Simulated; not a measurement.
# Pd3Zn, a composed functional: a self-consistent calculation at fixed positions

Program: an electronic-structure code (development build), plane waves with its own PAW datasets. The cell is a known structure type with other elements put in, then strained and with its atoms displaced. It was generated, and needn't be a real material.

## Input

Lengths are in Å, energies in eV and positions fractional. Keys for the starting density, mixing and convergence are left out.

```yaml
crystal:
  lattice:
    - [3.89222, -0.014627, -0.002674]
    - [-0.014627, 3.78631, -0.09975]
    - [-0.002674, -0.09975, 3.96106]
  atoms:
    - { symbol: Pd, position: [0.987544, 0.507039, 0.500155], spin: 1.0 }
    - { symbol: Pd, position: [0.507806, 0.011909, 0.522256], spin: 1.0 }
    - { symbol: Pd, position: [0.502065, 0.493619, 0.020168], spin: 1.0 }
    - { symbol: Zn, position: [0.997183, 0.992655, 0.004532] }
kpoints:
  mp_grid: { grid: [3, 3, 3], shift: [0, 0, 0] }
magnetization:
  spin_polarized: true
scf:
  occupations: { method: fermi_dirac }
hamiltonian:
  pseudopotentials: { kind: paw }
  xc: { exchange: pbesol, correlation: pbesol, exx: { coeff: 0.158 } }
basis:
  ecutwfc: 420
```

## Result

The hybrid ran on the mesh above. Its free energy and density were then corrected to a 5×5×5 mesh, by adding the change that a PBEsol run showed between the two meshes.

- Free energy: -24048.0496 eV per cell, -6012.0124 eV per atom (its zero depends on the PAW datasets)
- Valence electrons: 66
- k-points at the start of the run: 14
- Spin: collinear, with every site's spin moment under 0.01 μB

Electrons near each atom are the smooth valence density's integral over a sphere (radii in Å: Pd 1.40, Zn 1.40). The spheres may overlap, only waves up to 11 Å⁻¹ are summed, and the values aren't ionic charges.

| Atom | Electrons |
|---|---|
| Pd 1 | 17.42 |
| Pd 2 | 17.40 |
| Pd 3 | 17.42 |
| Zn 4 | 11.35 |

Long-wave Fourier components of the smooth valence density, as its integral over the cell times exp(-iG·r), in electrons:

| h k l | d, Å | Re | Im |
|---|---|---|---|
| 0 0 1 | 3.957 | -4.28 | -0.07 |
| 1 0 0 | 3.892 | -4.28 | 2.10 |
| 0 1 0 | 3.783 | -4.21 | -0.52 |
| 0 1 -1 | 2.807 | -2.77 | -2.42 |
| 1 0 -1 | 2.777 | -2.82 | -0.74 |
| 1 0 1 | 2.772 | -2.92 | -1.46 |
| 1 -1 0 | 2.723 | -2.69 | -2.38 |
| 1 1 0 | 2.702 | -2.65 | 1.75 |
| 0 1 1 | 2.667 | -2.39 | 2.82 |
| 1 -1 1 | 2.282 | 33.3 | -1.92 |
| 1 1 -1 | 2.272 | 33.3 | 2.45 |
| 1 -1 -1 | 2.207 | 32.1 | 3.06 |
| 1 1 1 | 2.193 | 31.8 | -2.51 |
| 0 0 2 | 1.978 | 27.7 | -4.21 |

This state isn't known to be the ground state.
